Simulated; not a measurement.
# La4PdI7, PBE with spin-orbit coupling: a self-consistent calculation at fixed positions

Program: an electronic-structure code (development build), plane waves with its own PAW datasets. The cell is a known structure type with other elements put in, then strained and with its atoms displaced. It was generated, and needn't be a real material.

## Input

Lengths are in Å, energies in eV and positions fractional. Keys for the starting density, mixing and convergence are left out.

```yaml
crystal:
  lattice:
    - [-0.005089, 5.294158, 0.032417]
    - [8.500547, -2.655591, 0.01607]
    - [-0.338913, 2.59213, -8.966414]
  atoms:
    - { symbol: La, position: [0.736824, 0.336241, 0.853623] }
    - { symbol: La, position: [0.250574, 0.663547, 0.15782] }
    - { symbol: La, position: [0.579454, 0.781604, 0.597391] }
    - { symbol: La, position: [0.418394, 0.218729, 0.401006] }
    - { symbol: Pd, position: [0.992871, 0.004783, 0.013417] }
    - { symbol: I, position: [0.494455, 0.997044, 0.01055] }
    - { symbol: I, position: [0.39149, 0.434255, 0.69401] }
    - { symbol: I, position: [0.636407, 0.579558, 0.322332] }
    - { symbol: I, position: [0.075062, 0.273472, 0.105646] }
    - { symbol: I, position: [0.886781, 0.703253, 0.903537] }
    - { symbol: I, position: [0.784868, 0.142643, 0.554374] }
    - { symbol: I, position: [0.226783, 0.846739, 0.433574] }
kpoints:
  mp_grid: { grid: [4, 2, 2], shift: [0.0, 0.0, 0.0] }
magnetization:
  noncollinear: true
  spin_orbit: true
scf:
  occupations: { method: gaussian, width: 0.1033 }
hamiltonian:
  pseudopotentials: { kind: paw_fr }
  xc: pbe
basis:
  ecutwfc: 420
```

## Result

- Free energy: -84615.9222 eV per cell, -7051.3269 eV per atom (its zero depends on the PAW datasets)
- Energy extrapolated to zero smearing: -84615.8828 eV per cell
- Valence electrons: 181
- k-points at the start of the run: 12
- Spin: spinor wavefunctions, with every site's spin moment under 0.01 μB

Electrons near each atom are the smooth valence density's integral over a sphere (radii in Å: La 1.40, Pd 1.40, I 1.40). The spheres may overlap, only waves up to 11 Å⁻¹ are summed, and the values aren't ionic charges.

| Atom | Electrons |
|---|---|
| La 1 | 8.26 |
| La 2 | 8.30 |
| La 3 | 8.33 |
| La 4 | 8.28 |
| Pd 5 | 17.52 |
| I 6 | 15.22 |
| I 7 | 15.23 |
| I 8 | 15.26 |
| I 9 | 15.25 |
| I 10 | 15.16 |
| I 11 | 15.26 |
| I 12 | 15.29 |

Long-wave Fourier components of the smooth valence density, as its integral over the cell times exp(-iG·r), in electrons:

| h k l | d, Å | Re | Im |
|---|---|---|---|
| 0 0 1 | 8.981 | 11.9 | -4.19 |
| 0 1 0 | 8.491 | 10.4 | 1.13 |
| 0 1 -1 | 6.301 | 6.09 | 2.80 |
| 0 1 1 | 6.047 | 17.9 | -6.44 |
| 1 0 0 | 4.893 | -3.59 | 4.35 |
| 1 -1 1 | 4.869 | 4.89 | 2.20 |
| 1 -1 0 | 4.867 | 11.3 | 1.11 |
| 1 0 1 | 4.832 | 15.3 | -2.82 |
| 0 0 2 | 4.490 | 36.3 | -0.97 |
| 0 2 0 | 4.245 | -4.76 | -5.59 |
| 0 1 -2 | 4.039 | 77.8 | 6.57 |
| 1 0 -1 | 3.907 | 42.3 | 4.85 |
| 0 1 2 | 3.904 | 28.5 | -6.61 |
| 0 2 -1 | 3.901 | 28.4 | -3.01 |

This state isn't known to be the ground state.
